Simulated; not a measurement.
# Au2Cs2Br6, r2SCAN: a self-consistent calculation at fixed positions

Program: an electronic-structure code (development build), plane waves with its own PAW datasets. The cell is a known structure type with other elements put in, at an estimated volume. It was generated, and needn't be a real material.

## Input

Lengths are in Å, energies in eV and positions fractional. Keys for the starting density, mixing and convergence are left out.

```yaml
crystal:
  lattice:
    - [0.0, 7.126095, 0.0]
    - [7.126095, 0.0, 0.0]
    - [3.563047, 3.563047, -5.182161]
  atoms:
    - { symbol: Au, position: [0.5, 0.5, 0.0] }
    - { symbol: Au, position: [0.0, 0.0, 0.0] }
    - { symbol: Cs, position: [0.75, 0.25, 0.5] }
    - { symbol: Cs, position: [0.25, 0.75, 0.5] }
    - { symbol: Br, position: [0.2351, 0.2351, 0.0] }
    - { symbol: Br, position: [0.2351, 0.7649, 0.0] }
    - { symbol: Br, position: [0.7649, 0.7649, 0.0] }
    - { symbol: Br, position: [0.7649, 0.2351, 0.0] }
    - { symbol: Br, position: [0.7282, 0.7282, 0.5436] }
    - { symbol: Br, position: [0.2718, 0.2718, 0.4564] }
kpoints:
  mp_grid: { grid: [3, 3, 4], shift: [0.0, 0.0, 0.0] }
magnetization:
  spin_polarized: false
scf:
  occupations: { method: fermi_dirac }
  lower_state_search: "off"
hamiltonian:
  pseudopotentials: { kind: paw }
  xc: r2scan
basis:
  ecutwfc: 500
```

## Result

- Free energy: -54464.0986 eV per cell, -5446.4099 eV per atom (its zero depends on the PAW datasets)
- Energy extrapolated to zero smearing: -54464.0874 eV per cell
- Valence electrons: 98
- k-points at the start of the run: 14
- Spin: not polarised

Electrons near each atom are the smooth valence density's integral over a sphere (radii in Å: Au 1.40, Cs 1.40, Br 1.40). The spheres may overlap, only waves up to 11 Å⁻¹ are summed, and the values aren't ionic charges.

| Atom | Electrons |
|---|---|
| Au 1 | 18.10 |
| Au 2 | 18.24 |
| Cs 3 | 6.71 |
| Cs 4 | 6.71 |
| Br 5 | 6.30 |
| Br 6 | 6.30 |
| Br 7 | 6.30 |
| Br 8 | 6.30 |
| Br 9 | 6.29 |
| Br 10 | 6.29 |

Long-wave Fourier components of the smooth valence density, as its integral over the cell times exp(-iG·r), in electrons:

| h k l | d, Å | Re | Im |
|---|---|---|---|
| 0 1 0 | 5.872 | 0.52 | 0.00 |
| 1 0 0 | 5.872 | 0.52 | 0.00 |
| 0 1 1 | 5.872 | 0.52 | 0.00 |
| 1 0 1 | 5.872 | 0.52 | 0.00 |
| 0 0 1 | 5.182 | 30.5 | 0.00 |
| 1 1 1 | 5.039 | 30.2 | 0.00 |
| 1 -1 0 | 5.039 | 30.2 | 0.00 |
| 1 1 0 | 3.613 | 27.6 | 0.00 |
| 1 1 2 | 3.613 | 27.6 | 0.00 |
| 1 -1 1 | 3.613 | 27.6 | 0.00 |
| 1 -1 -1 | 3.613 | 27.6 | 0.00 |
| 0 2 1 | 3.563 | 27.3 | 0.00 |
| 2 0 1 | 3.563 | 27.3 | 0.00 |
| 0 1 2 | 3.109 | 3.54 | 0.00 |

This state isn't known to be the ground state.
